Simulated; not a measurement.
# GaHGeCaLaB6, r2SCAN: a self-consistent calculation at fixed positions

Program: an electronic-structure code (development build), plane waves with its own PAW datasets. The cell is a stack of two films. It was generated, and needn't be a real material.

## Input

Lengths are in Å, energies in eV and positions fractional. Keys for the starting density, mixing and convergence are left out.

```yaml
crystal:
  lattice:
    - [4.256228, -0.058443, -0.004825]
    - [-0.063006, 4.578991, 0.014162]
    - [-0.00953, 0.025945, 8.377827]
  atoms:
    - { symbol: Ga, position: [0.903308, 0.744063, 0.081372] }
    - { symbol: H, position: [0.902272, 0.100302, 0.078012] }
    - { symbol: Ge, position: [0.90813, 0.593271, 0.397563] }
    - { symbol: Ca, position: [0.408295, 0.1679, 0.236331] }
    - { symbol: La, position: [0.548025, 0.015226, 0.837039] }
    - { symbol: B, position: [0.756033, 0.494506, 0.598245] }
    - { symbol: B, position: [0.043453, 0.203642, 0.59481] }
    - { symbol: B, position: [0.347703, 0.506751, 0.59511] }
    - { symbol: B, position: [0.048766, 0.80588, 0.602018] }
    - { symbol: B, position: [0.054653, 0.500637, 0.922963] }
    - { symbol: B, position: [0.052474, 0.505114, 0.73634] }
kpoints:
  mp_grid: { grid: [4, 4, 2], shift: [0.5, 0.0, 0.0] }
magnetization:
  spin_polarized: false
scf:
  occupations: { method: fermi_dirac }
  lower_state_search: "off"
hamiltonian:
  pseudopotentials: { kind: paw }
  xc: r2scan
basis:
  ecutwfc: 500
```

## Result

- Free energy: -17133.8856 eV per cell, -1557.6260 eV per atom (its zero depends on the PAW datasets)
- Energy extrapolated to zero smearing: -17133.8487 eV per cell
- Valence electrons: 67
- k-points at the start of the run: 16
- Spin: not polarised

Electrons near each atom are the smooth valence density's integral over a sphere (radii in Å: Ga 1.40, H 0.66, Ge 1.40, Ca 1.40, La 1.40, B 1.15). The spheres may overlap, only waves up to 11 Å⁻¹ are summed, and the values aren't ionic charges.

| Atom | Electrons |
|---|---|
| Ga 1 | 12.52 |
| H 2 | 0.66 |
| Ge 3 | 13.38 |
| Ca 4 | 8.36 |
| La 5 | 8.16 |
| B 6 | 3.55 |
| B 7 | 2.98 |
| B 8 | 3.10 |
| B 9 | 3.16 |
| B 10 | 3.05 |
| B 11 | 3.67 |

Long-wave Fourier components of the smooth valence density, as its integral over the cell times exp(-iG·r), in electrons:

| h k l | d, Å | Re | Im |
|---|---|---|---|
| 0 0 1 | 8.378 | -0.04 | -5.01 |
| 0 1 0 | 4.578 | -6.64 | 9.94 |
| 1 0 0 | 4.255 | 13.8 | 8.61 |
| 0 0 2 | 4.189 | 1.45 | -0.88 |
| 0 1 1 | 4.027 | 14.6 | 5.80 |
| 0 1 -1 | 4.007 | 8.56 | 0.33 |
| 1 0 -1 | 3.797 | -6.18 | 6.14 |
| 1 0 1 | 3.791 | -0.37 | -3.47 |
| 1 -1 0 | 3.160 | -3.82 | -20.7 |
| 0 1 2 | 3.100 | -5.07 | 7.02 |
| 0 1 -2 | 3.081 | -8.79 | 15.1 |
| 1 1 0 | 3.075 | -24.4 | 12.0 |
| 1 0 -2 | 2.988 | 14.7 | 9.13 |
| 1 0 2 | 2.982 | 10.8 | 4.42 |

This state isn't known to be the ground state.
